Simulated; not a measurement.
# Pd2Eu2Tl4, PBE: a self-consistent calculation at fixed positions

Program: an electronic-structure code (development build), plane waves with its own PAW datasets. The cell is strained, with displaced atoms. It was generated, and needn't be a real material.

## Input

Lengths are in Å, energies in eV and positions fractional. Keys for the starting density, mixing and convergence are left out.

```yaml
crystal:
  lattice:
    - [4.621544, -0.027385, 0.044849]
    - [2.343806, -5.583669, 0.070181]
    - [-0.081513, 0.071955, -8.107988]
  atoms:
    - { symbol: Pd, position: [0.274628, 0.440623, 0.74265] }
    - { symbol: Pd, position: [0.712923, 0.563271, 0.243109] }
    - { symbol: Eu, position: [0.559274, 0.862376, 0.731443] }
    - { symbol: Eu, position: [0.377753, 0.131562, 0.240656] }
    - { symbol: Tl, position: [0.126743, 0.702464, 0.452957] }
    - { symbol: Tl, position: [0.858542, 0.281562, 0.9462] }
    - { symbol: Tl, position: [0.917236, 0.280597, 0.542488] }
    - { symbol: Tl, position: [0.094156, 0.747301, 0.0554] }
kpoints:
  mp_grid: { grid: [4, 3, 3], shift: [0.0, 0.0, 0.0] }
magnetization:
  spin_polarized: false
scf:
  occupations: { method: fermi_dirac }
  lower_state_search: "off"
hamiltonian:
  pseudopotentials: { kind: paw }
  xc: pbe
basis:
  ecutwfc: 420
```

## Result

- Free energy: -77244.8600 eV per cell, -9655.6075 eV per atom (its zero depends on the PAW datasets)
- Energy extrapolated to zero smearing: -77243.9212 eV per cell
- Valence electrons: 122
- k-points at the start of the run: 19
- Spin: not polarised

Electrons near each atom are the smooth valence density's integral over a sphere (radii in Å: Pd 1.40, Eu 1.40, Tl 1.40). The spheres may overlap, only waves up to 11 Å⁻¹ are summed, and the values aren't ionic charges.

| Atom | Electrons |
|---|---|
| Pd 1 | 17.24 |
| Pd 2 | 17.22 |
| Eu 3 | 14.68 |
| Eu 4 | 14.70 |
| Tl 5 | 11.36 |
| Tl 6 | 11.33 |
| Tl 7 | 11.36 |
| Tl 8 | 11.32 |

Long-wave Fourier components of the smooth valence density, as its integral over the cell times exp(-iG·r), in electrons:

| h k l | d, Å | Re | Im |
|---|---|---|---|
| 0 0 1 | 8.106 | -1.37 | -0.52 |
| 0 1 0 | 5.569 | -18.3 | 0.64 |
| 0 1 -1 | 4.628 | -1.61 | 0.05 |
| 0 1 1 | 4.554 | 5.86 | -1.52 |
| 1 1 0 | 4.286 | -10.2 | -5.29 |
| 1 0 0 | 4.250 | 2.27 | -4.31 |
| 0 0 2 | 4.053 | -22.5 | -6.42 |
| 1 1 -1 | 3.828 | 15.3 | 0.19 |
| 1 0 -1 | 3.782 | -8.28 | 5.55 |
| 1 1 1 | 3.750 | -8.28 | 1.06 |
| 1 0 1 | 3.747 | 7.49 | 2.00 |
| 0 1 -2 | 3.304 | 2.56 | 0.93 |
| 0 1 2 | 3.250 | 7.80 | -2.41 |
| 1 1 -2 | 2.982 | 33.6 | -0.85 |

This state isn't known to be the ground state.
